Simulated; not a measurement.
# Mn2Cu2F8, LDA: a self-consistent calculation at fixed positions

Program: an electronic-structure code (development build), plane waves with its own PAW datasets. The cell is a known structure type with other elements put in, then strained and with its atoms displaced. It was generated, and needn't be a real material.

## Input

Lengths are in Å, energies in eV and positions fractional. Keys for the starting density, mixing and convergence are left out.

```yaml
crystal:
  lattice:
    - [0.067032, 5.058234, 0.034616]
    - [5.095735, 0.067032, -0.000426]
    - [2.581796, 2.529108, -4.920517]
  atoms:
    - { symbol: Mn, position: [0.255689, 0.252906, 0.491891] }
    - { symbol: Mn, position: [0.727729, 0.74888, 0.521947] }
    - { symbol: Cu, position: [0.493922, 0.025015, 0.984107] }
    - { symbol: Cu, position: [0.99697, 0.469472, 0.990634] }
    - { symbol: F, position: [0.797084, 0.305775, 0.749001] }
    - { symbol: F, position: [0.321849, 0.448841, 0.727082] }
    - { symbol: F, position: [0.443744, 0.941362, 0.74266] }
    - { symbol: F, position: [0.951932, 0.77214, 0.755204] }
    - { symbol: F, position: [0.675871, 0.569452, 0.240124] }
    - { symbol: F, position: [0.186837, 0.672693, 0.261291] }
    - { symbol: F, position: [0.056944, 0.174074, 0.248406] }
    - { symbol: F, position: [0.540667, 0.07425, 0.267638] }
kpoints:
  mp_grid: { grid: [4, 4, 4], shift: [0.5, 0.5, 0.5] }
magnetization:
  spin_polarized: false
scf:
  occupations: { method: fermi_dirac }
  lower_state_search: "off"
hamiltonian:
  pseudopotentials: { kind: paw }
  xc: lda
basis:
  ecutwfc: 420
```

## Result

- Free energy: -27136.2788 eV per cell, -2261.3566 eV per atom (its zero depends on the PAW datasets)
- Energy extrapolated to zero smearing: -27135.9447 eV per cell
- Valence electrons: 124
- k-points at the start of the run: 32
- Spin: not polarised

Electrons near each atom are the smooth valence density's integral over a sphere (radii in Å: Mn 1.40, Cu 1.40, F 0.96). The spheres may overlap, only waves up to 11 Å⁻¹ are summed, and the values aren't ionic charges.

| Atom | Electrons |
|---|---|
| Mn 1 | 14.13 |
| Mn 2 | 14.06 |
| Cu 3 | 19.62 |
| Cu 4 | 20.17 |
| F 5 | 6.75 |
| F 6 | 6.72 |
| F 7 | 6.72 |
| F 8 | 6.77 |
| F 9 | 6.65 |
| F 10 | 6.66 |
| F 11 | 6.71 |
| F 12 | 6.68 |

Long-wave Fourier components of the smooth valence density, as its integral over the cell times exp(-iG·r), in electrons:

| h k l | d, Å | Re | Im |
|---|---|---|---|
| 0 0 1 | 4.937 | 6.68 | 3.68 |
| 0 1 1 | 4.528 | -2.41 | -5.63 |
| 0 1 0 | 4.527 | -1.76 | -5.28 |
| 1 0 0 | 4.526 | -3.56 | -1.15 |
| 1 0 1 | 4.476 | 0.24 | 0.30 |
| 1 1 1 | 3.637 | -15.1 | -5.54 |
| 1 -1 0 | 3.542 | -15.8 | -0.81 |
| 1 1 0 | 2.942 | -48.2 | -1.37 |
| 1 1 2 | 2.915 | -49.5 | -5.83 |
| 1 -1 -1 | 2.892 | -47.6 | 1.47 |
| 1 -1 1 | 2.865 | -45.6 | -5.88 |
| 1 0 -1 | 2.776 | 5.36 | 2.07 |
| 0 1 2 | 2.765 | 4.62 | -2.12 |
| 0 1 -1 | 2.764 | 2.36 | -4.00 |

This state isn't known to be the ground state.
